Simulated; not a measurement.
# Te2Ni2O2, a composed functional: a self-consistent calculation at fixed positions

Program: an electronic-structure code (development build), plane waves with its own PAW datasets. The cell is a known structure type with other elements put in, then strained and with its atoms displaced. It was generated, and needn't be a real material.

## Input

Lengths are in Å, energies in eV and positions fractional. Keys for the starting density, mixing and convergence are left out.

```yaml
crystal:
  lattice:
    - [3.773439, 0.005042, 0.03971]
    - [0.005042, 3.661381, -0.066745]
    - [0.074244, -0.12479, 6.756119]
  atoms:
    - { symbol: Te, position: [0.960913, 0.540309, 0.618237] }
    - { symbol: Te, position: [0.492307, 0.969628, 0.354529] }
    - { symbol: Ni, position: [0.951901, 0.504147, 0.191555], spin: 2.0 }
    - { symbol: Ni, position: [0.511403, 0.995807, 0.844673], spin: 2.0 }
    - { symbol: O, position: [0.971398, 0.020693, 0.032857] }
    - { symbol: O, position: [0.506471, 0.522678, 0.006604] }
kpoints:
  mp_grid: { grid: [5, 5, 3], shift: [0, 0, 0] }
magnetization:
  spin_polarized: true
scf:
  occupations: { method: fermi_dirac }
hamiltonian:
  pseudopotentials: { kind: paw }
  xc:
    exchange: pbe
    correlation: pbe
    exx: { coeff: 0.139, omega: 0.203 }
basis:
  ecutwfc: 420
```

## Result

- Free energy: -26770.5252 eV per cell, -4461.7542 eV per atom (its zero depends on the PAW datasets)
- Energy extrapolated to zero smearing: -26770.4812 eV per cell
- Valence electrons: 80
- k-points at the start of the run: 38
- Spin: collinear
- Total spin moment of the cell: about 3.3 μB

Electrons near each atom are the smooth valence density's integral over a sphere (radii in Å: Te 1.40, Ni 1.38, O 0.95). The spheres may overlap, only waves up to 11 Å⁻¹ are summed, and the values aren't ionic charges. The spin moments are the program's own, from other spheres that don't overlap.

| Atom | Electrons | Spin moment, μB |
|---|---|---|
| Te 1 | 13.98 | -0.05 |
| Te 2 | 13.95 | -0.05 |
| Ni 3 | 17.48 | 1.19 |
| Ni 4 | 17.18 | 1.40 |
| O 5 | 5.51 | 0.42 |
| O 6 | 5.52 | 0.39 |

Long-wave Fourier components of the smooth valence density, as its integral over the cell times exp(-iG·r), in electrons:

| h k l | d, Å | Re | Im |
|---|---|---|---|
| 0 0 1 | 6.752 | 7.83 | -4.80 |
| 1 0 0 | 3.773 | -0.96 | 8.75 |
| 0 1 0 | 3.659 | 0.06 | 5.63 |
| 0 0 2 | 3.376 | -8.36 | 1.04 |
| 1 0 1 | 3.324 | -3.06 | -8.84 |
| 0 1 -1 | 3.268 | 4.13 | -12.3 |
| 1 0 -1 | 3.264 | -5.46 | 11.9 |
| 0 1 1 | 3.169 | 3.53 | 7.22 |
| 1 1 0 | 2.631 | -33.0 | -5.30 |
| 1 -1 0 | 2.623 | -32.0 | -3.95 |
| 1 0 2 | 2.543 | 2.33 | -38.1 |
| 0 1 -2 | 2.528 | 1.39 | -34.1 |
| 1 0 -2 | 2.489 | -6.01 | 33.2 |
| 1 -1 1 | 2.479 | 5.01 | 4.16 |

This state isn't known to be the ground state.
